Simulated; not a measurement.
# Mn, PBE: a self-consistent calculation at fixed positions

Program: an electronic-structure code (development build), plane waves with its own PAW datasets. The cell matches entry 9008591 of the Crystallography Open Database, at 1.016 times its volume per atom.

## Input

Lengths are in Å, energies in eV and positions fractional. Keys for the starting density, mixing and convergence are left out.

```yaml
crystal:
  lattice:
    - [-1.54858, 1.54858, 1.54858]
    - [1.54858, -1.54858, 1.54858]
    - [1.54858, 1.54858, -1.54858]
  atoms:
    - { symbol: Mn, position: [0.0, 0.0, 0.0] }
kpoints:
  mp_grid: { grid: [8, 8, 8], shift: [0.0, 0.0, 0.0] }
magnetization:
  spin_polarized: false
scf:
  occupations: { method: fermi_dirac }
  lower_state_search: "off"
hamiltonian:
  pseudopotentials: { kind: paw }
  xc: pbe
basis:
  ecutwfc: 420
```

## Result

- Free energy: -3897.9982 eV per cell, -3897.9982 eV per atom (its zero depends on the PAW datasets)
- Energy extrapolated to zero smearing: -3897.9452 eV per cell
- Valence electrons: 15
- k-points at the start of the run: 29
- Spin: not polarised

Electrons near each atom are the smooth valence density's integral over a sphere (radii in Å: Mn 1.40). The spheres may overlap, only waves up to 11 Å⁻¹ are summed, and the values aren't ionic charges.

| Atom | Electrons |
|---|---|
| Mn 1 | 14.32 |

Long-wave Fourier components of the smooth valence density, as its integral over the cell times exp(-iG·r), in electrons:

| h k l | d, Å | Re | Im |
|---|---|---|---|
| 0 0 1 | 2.190 | 8.11 | 0.00 |
| 0 1 0 | 2.190 | 8.11 | 0.00 |
| 0 1 -1 | 2.190 | 8.11 | 0.00 |
| 1 0 0 | 2.190 | 8.11 | 0.00 |
| 1 0 -1 | 2.190 | 8.11 | 0.00 |
| 1 -1 0 | 2.190 | 8.11 | 0.00 |
| 1 1 -1 | 1.549 | 5.42 | 0.00 |
| 1 -1 1 | 1.549 | 5.42 | 0.00 |
| 1 -1 -1 | 1.549 | 5.42 | 0.00 |
| 0 1 1 | 1.264 | 3.84 | 0.00 |
| 0 1 -2 | 1.264 | 3.84 | 0.00 |
| 0 2 -1 | 1.264 | 3.84 | 0.00 |
| 1 0 1 | 1.264 | 3.84 | 0.00 |
| 1 0 -2 | 1.264 | 3.84 | 0.00 |

This state isn't known to be the ground state.
